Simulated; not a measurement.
# Cu2As2O7, r2SCAN: a self-consistent calculation at fixed positions

Program: an electronic-structure code (development build), plane waves with its own PAW datasets. The cell is a slab in vacuum. It was generated, and needn't be a real material.

## Input

Lengths are in Å, energies in eV and positions fractional. Keys for the starting density, mixing and convergence are left out.

```yaml
crystal:
  lattice:
    - [4.822485, 0.0, 0.0]
    - [1.173216, -5.281677, 0.0]
    - [0.0, 0.0, 13.044542]
  atoms:
    - { symbol: Cu, position: [0.734316, 0.507054, 0.318594], spin: 1.0 }
    - { symbol: Cu, position: [0.562361, 0.264062, 0.077678], spin: 1.0 }
    - { symbol: As, position: [0.335578, 0.051316, 0.283024] }
    - { symbol: As, position: [0.989077, 0.709647, 0.119728] }
    - { symbol: O, position: [0.145262, 0.911329, 0.206916] }
    - { symbol: O, position: [0.010677, 0.191512, 0.359722] }
    - { symbol: O, position: [0.266171, 0.590597, 0.042762] }
    - { symbol: O, position: [0.565385, 0.850656, 0.34945] }
    - { symbol: O, position: [0.823185, 0.508238, 0.182194] }
    - { symbol: O, position: [0.71774, 0.91587, 0.04644] }
    - { symbol: O, position: [0.455944, 0.285668, 0.218256] }
kpoints:
  mp_grid: { grid: [4, 4, 1], shift: [0.5, 0.0, 0.0] }
magnetization:
  spin_polarized: true
scf:
  occupations: { method: fermi_dirac, width: 0.0472 }
hamiltonian:
  pseudopotentials: { kind: paw }
  xc: r2scan
basis:
  ecutwfc: 500
```

## Result

- Free energy: -26961.7600 eV per cell, -2451.0691 eV per atom (its zero depends on the PAW datasets)
- Energy extrapolated to zero smearing: -26961.7599 eV per cell
- Valence electrons: 110
- k-points at the start of the run: 8
- Spin: collinear
- Total spin moment of the cell: about 2.0 μB

Electrons near each atom are the smooth valence density's integral over a sphere (radii in Å: Cu 1.40, As 1.40, O 0.95). The spheres may overlap, only waves up to 11 Å⁻¹ are summed, and the values aren't ionic charges. The spin moments are the program's own, from other spheres that don't overlap.

| Atom | Electrons | Spin moment, μB |
|---|---|---|
| Cu 1 | 18.78 | 0.62 |
| Cu 2 | 18.53 | 0.62 |
| As 3 | 16.53 | 0.00 |
| As 4 | 15.93 | 0.00 |
| O 5 | 5.92 | 0.00 |
| O 6 | 5.58 | 0.21 |
| O 7 | 5.73 | 0.07 |
| O 8 | 5.85 | 0.05 |
| O 9 | 5.80 | 0.07 |
| O 10 | 5.66 | 0.11 |
| O 11 | 5.75 | 0.10 |

Long-wave Fourier components of the smooth valence density, as its integral over the cell times exp(-iG·r), in electrons:

| h k l | d, Å | Re | Im |
|---|---|---|---|
| 0 0 1 | 13.044 | 25.6 | -79.3 |
| 0 0 2 | 6.522 | -20.0 | -13.6 |
| 0 1 0 | 5.282 | -6.26 | -5.02 |
| 0 1 1 | 4.896 | -7.21 | 4.54 |
| 0 1 -1 | 4.896 | 0.55 | -3.51 |
| 1 0 0 | 4.708 | -11.7 | 14.0 |
| 1 0 1 | 4.428 | 4.61 | 7.18 |
| 1 0 -1 | 4.428 | -13.0 | -5.66 |
| 0 0 3 | 4.348 | 21.6 | -13.7 |
| 0 1 2 | 4.105 | 0.96 | 4.06 |
| 0 1 -2 | 4.105 | -2.94 | -1.83 |
| 1 1 0 | 3.968 | -5.09 | 0.76 |
| 1 0 2 | 3.817 | -4.53 | 0.45 |
| 1 0 -2 | 3.817 | 1.31 | 5.06 |

This state isn't known to be the ground state.
